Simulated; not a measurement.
# S2BiCo2, PBEsol +U with spin-orbit coupling: a self-consistent calculation at fixed positions

Program: an electronic-structure code (development build), plane waves with its own PAW datasets. The cell is a known structure type with other elements put in, then strained and with its atoms displaced. It was generated, and needn't be a real material.

## Input

Lengths are in Å, energies in eV and positions fractional. Keys for the starting density, mixing and convergence are left out.

```yaml
crystal:
  lattice:
    - [-0.012975, 3.639212, 0.008896]
    - [3.646034, -0.012975, -0.007709]
    - [1.829878, 1.797713, -6.33038]
  atoms:
    - { symbol: S, position: [0.380434, 0.418739, 0.320606] }
    - { symbol: S, position: [0.596187, 0.6853, 0.686522] }
    - { symbol: Bi, position: [0.927936, 0.080665, 0.984733] }
    - { symbol: Co, position: [0.727076, 0.191385, 0.519967], spin: 3, spin_axis: [0.2679, 0.26319, -0.9268] }
    - { symbol: Co, position: [0.192436, 0.811965, 0.464571], spin: 3, spin_axis: [0.2679, 0.26319, -0.9268] }
kpoints:
  mp_grid: { grid: [5, 5, 3], shift: [0.0, 0.5, 0.5] }
magnetization:
  noncollinear: true
  spin_orbit: true
scf:
  occupations: { method: fermi_dirac }
hamiltonian:
  pseudopotentials: { kind: paw_fr }
  xc: pbesol
  hubbard:
    projectors: all-electron-ortho-atomic
    sites: [{ species: Co, l: d, u_eff: 1.37 }]
basis:
  ecutwfc: 420
```

## Result

- Free energy: -24236.9561 eV per cell, -4847.3912 eV per atom (its zero depends on the PAW datasets)
- Energy extrapolated to zero smearing: -24236.8870 eV per cell
- Valence electrons: 61
- k-points at the start of the run: 75
- Spin: spinor wavefunctions
- Total spin moment of the cell: about (-0.1, -0.2, -0.7) μB

Electrons near each atom are the smooth valence density's integral over a sphere (radii in Å: S 1.32, Bi 1.40, Co 1.39). The spheres may overlap, only waves up to 11 Å⁻¹ are summed, and the values aren't ionic charges. The spin moments are the program's own, under a smooth weight round each atom that overlaps its neighbours', so an atom can show some of a neighbour's spin and they needn't add up to the total.

| Atom | Electrons | Spin moment (x, y, z), μB |
|---|---|---|
| S 1 | 5.86 | -0.01, -0.01, -0.04 |
| S 2 | 5.91 | 0.00, -0.01, -0.03 |
| Bi 3 | 12.71 | 0.00, 0.00, 0.00 |
| Co 4 | 17.77 | -0.05, -0.09, -0.25 |
| Co 5 | 17.58 | -0.06, -0.13, -0.38 |

Eigenvalues of the Hubbard occupation matrices (spin and orbital together):

- Co 4 3d: 0.69 0.73 0.73 0.77 0.79 0.84 0.85 0.87 0.90 0.90
- Co 5 3d: 0.68 0.71 0.75 0.76 0.79 0.80 0.85 0.86 0.90 0.92

Long-wave Fourier components of the smooth valence density, as its integral over the cell times exp(-iG·r), in electrons:

| h k l | d, Å | Re | Im |
|---|---|---|---|
| 0 0 1 | 6.331 | -22.4 | -0.21 |
| 0 1 1 | 3.507 | 0.36 | -2.96 |
| 1 0 0 | 3.502 | 6.01 | 4.35 |
| 0 1 0 | 3.500 | 13.9 | -3.14 |
| 1 0 1 | 3.493 | -1.09 | 2.41 |
| 0 0 2 | 3.165 | 28.7 | 4.13 |
| 0 1 2 | 2.765 | 11.7 | -3.76 |
| 1 0 -1 | 2.763 | 12.2 | 3.19 |
| 0 1 -1 | 2.753 | -2.86 | -4.58 |
| 1 0 2 | 2.749 | 20.0 | 8.07 |
| 1 -1 0 | 2.585 | -12.6 | 1.57 |
| 1 1 1 | 2.567 | -12.3 | -7.33 |
| 1 -1 -1 | 2.398 | 23.7 | 8.62 |
| 1 -1 1 | 2.388 | 17.9 | 9.78 |

This state isn't known to be the ground state.
